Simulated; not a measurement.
# Ta4Pt4Si4, r2SCAN: a self-consistent calculation at fixed positions

Program: an electronic-structure code (development build), plane waves with its own PAW datasets. The cell is a known structure type with other elements put in, then strained and with its atoms displaced. It was generated, and needn't be a real material.

## Input

Lengths are in Å, energies in eV and positions fractional. Keys for the starting density, mixing and convergence are left out.

```yaml
crystal:
  lattice:
    - [6.169658, 0.141134, 0.106006]
    - [0.084029, 3.797457, -0.043198]
    - [0.121631, -0.08325, 7.397544]
  atoms:
    - { symbol: Ta, position: [0.047758, 0.265245, 0.166349] }
    - { symbol: Ta, position: [0.484732, 0.761342, 0.684761] }
    - { symbol: Ta, position: [0.520051, 0.270838, 0.343696] }
    - { symbol: Ta, position: [0.959883, 0.764281, 0.82441] }
    - { symbol: Pt, position: [0.142128, 0.299814, 0.568315] }
    - { symbol: Pt, position: [0.340951, 0.746513, 0.075255] }
    - { symbol: Pt, position: [0.664286, 0.248019, 0.943521] }
    - { symbol: Pt, position: [0.851663, 0.744523, 0.421696] }
    - { symbol: Si, position: [0.769187, 0.214343, 0.62574] }
    - { symbol: Si, position: [0.7261, 0.769847, 0.122353] }
    - { symbol: Si, position: [0.26832, 0.264801, 0.865632] }
    - { symbol: Si, position: [0.215771, 0.76349, 0.373524] }
kpoints:
  mp_grid: { grid: [3, 5, 3], shift: [0.0, 0.5, 0.0] }
magnetization:
  spin_polarized: false
scf:
  occupations: { method: fermi_dirac }
  lower_state_search: "off"
hamiltonian:
  pseudopotentials: { kind: paw }
  xc: r2scan
basis:
  ecutwfc: 500
```

## Result

- Free energy: -92488.0216 eV per cell, -7707.3351 eV per atom (its zero depends on the PAW datasets)
- Energy extrapolated to zero smearing: -92487.9307 eV per cell
- Valence electrons: 140
- k-points at the start of the run: 23
- Spin: not polarised

Electrons near each atom are the smooth valence density's integral over a sphere (radii in Å: Ta 1.40, Pt 1.40, Si 1.40). The spheres may overlap, only waves up to 11 Å⁻¹ are summed, and the values aren't ionic charges.

| Atom | Electrons |
|---|---|
| Ta 1 | 11.34 |
| Ta 2 | 11.28 |
| Ta 3 | 11.25 |
| Ta 4 | 11.35 |
| Pt 5 | 17.60 |
| Pt 6 | 17.55 |
| Pt 7 | 17.58 |
| Pt 8 | 17.62 |
| Si 9 | 4.36 |
| Si 10 | 4.34 |
| Si 11 | 4.19 |
| Si 12 | 4.49 |

Long-wave Fourier components of the smooth valence density, as its integral over the cell times exp(-iG·r), in electrons:

| h k l | d, Å | Re | Im |
|---|---|---|---|
| 0 0 1 | 7.393 | 0.52 | -1.24 |
| 1 0 0 | 6.162 | 2.21 | 0.51 |
| 1 0 1 | 4.816 | -15.3 | 0.34 |
| 1 0 -1 | 4.655 | -10.3 | 0.17 |
| 0 1 0 | 3.794 | -4.48 | 0.73 |
| 0 0 2 | 3.696 | 15.0 | -0.04 |
| 0 1 -1 | 3.408 | 5.51 | -1.24 |
| 0 1 1 | 3.343 | 1.82 | 1.34 |
| 1 1 0 | 3.298 | -2.62 | 3.39 |
| 1 0 2 | 3.219 | -27.8 | 1.41 |
| 1 -1 0 | 3.167 | -1.40 | 3.66 |
| 1 0 -2 | 3.123 | 28.3 | 1.41 |
| 2 0 0 | 3.081 | 4.58 | -1.14 |
| 1 1 -1 | 3.015 | 28.3 | -1.66 |

This state isn't known to be the ground state.
